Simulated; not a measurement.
# Sm2As2, PBE: a self-consistent calculation at fixed positions

Program: an electronic-structure code (development build), plane waves with its own PAW datasets. The cell is strained, with displaced atoms. It was generated, and needn't be a real material.

## Input

Lengths are in Å, energies in eV and positions fractional. Keys for the starting density, mixing and convergence are left out.

```yaml
crystal:
  lattice:
    - [-2.951359, 0.002655, 2.956323]
    - [2.952471, -0.005561, 2.957435]
    - [-0.008216, 5.908587, -0.002905]
  atoms:
    - { symbol: Sm, position: [0.082945, 0.01846, 0.025011] }
    - { symbol: Sm, position: [0.485351, 0.424066, 0.495354] }
    - { symbol: As, position: [0.997787, 0.053617, 0.492049] }
    - { symbol: As, position: [0.429196, 0.503726, 0.992866] }
kpoints:
  mp_grid: { grid: [4, 4, 3], shift: [0.5, 0.5, 0.5] }
magnetization:
  spin_polarized: false
scf:
  occupations: { method: fermi_dirac }
  lower_state_search: "off"
hamiltonian:
  pseudopotentials: { kind: paw }
  xc: pbe
basis:
  ecutwfc: 420
```

## Result

- Free energy: -26196.1608 eV per cell, -6549.0402 eV per atom (its zero depends on the PAW datasets)
- Energy extrapolated to zero smearing: -26195.3949 eV per cell
- Valence electrons: 62
- k-points at the start of the run: 24
- Spin: not polarised

Electrons near each atom are the smooth valence density's integral over a sphere (radii in Å: Sm 1.40, As 1.40). The spheres may overlap, only waves up to 11 Å⁻¹ are summed, and the values aren't ionic charges.

| Atom | Electrons |
|---|---|
| Sm 1 | 13.87 |
| Sm 2 | 13.81 |
| As 3 | 14.32 |
| As 4 | 14.35 |

Long-wave Fourier components of the smooth valence density, as its integral over the cell times exp(-iG·r), in electrons:

| h k l | d, Å | Re | Im |
|---|---|---|---|
| 0 0 1 | 5.909 | -0.15 | -2.54 |
| 0 1 0 | 4.179 | 0.51 | -10.2 |
| 1 0 0 | 4.177 | -0.26 | -11.7 |
| 0 1 -1 | 3.416 | -2.66 | 9.56 |
| 1 0 1 | 3.413 | -3.47 | -10.8 |
| 1 0 -1 | 3.409 | -2.32 | -6.76 |
| 0 1 1 | 3.408 | -3.68 | 4.99 |
| 1 1 0 | 2.957 | 32.5 | 0.45 |
| 0 0 2 | 2.954 | 36.6 | -0.21 |
| 1 -1 0 | 2.952 | 34.0 | 1.49 |
| 1 1 -1 | 2.645 | 0.20 | -0.55 |
| 1 -1 1 | 2.644 | -1.14 | -0.50 |
| 1 1 1 | 2.643 | -1.60 | -2.98 |
| 1 -1 -1 | 2.638 | 0.00 | 2.27 |

This state isn't known to be the ground state.
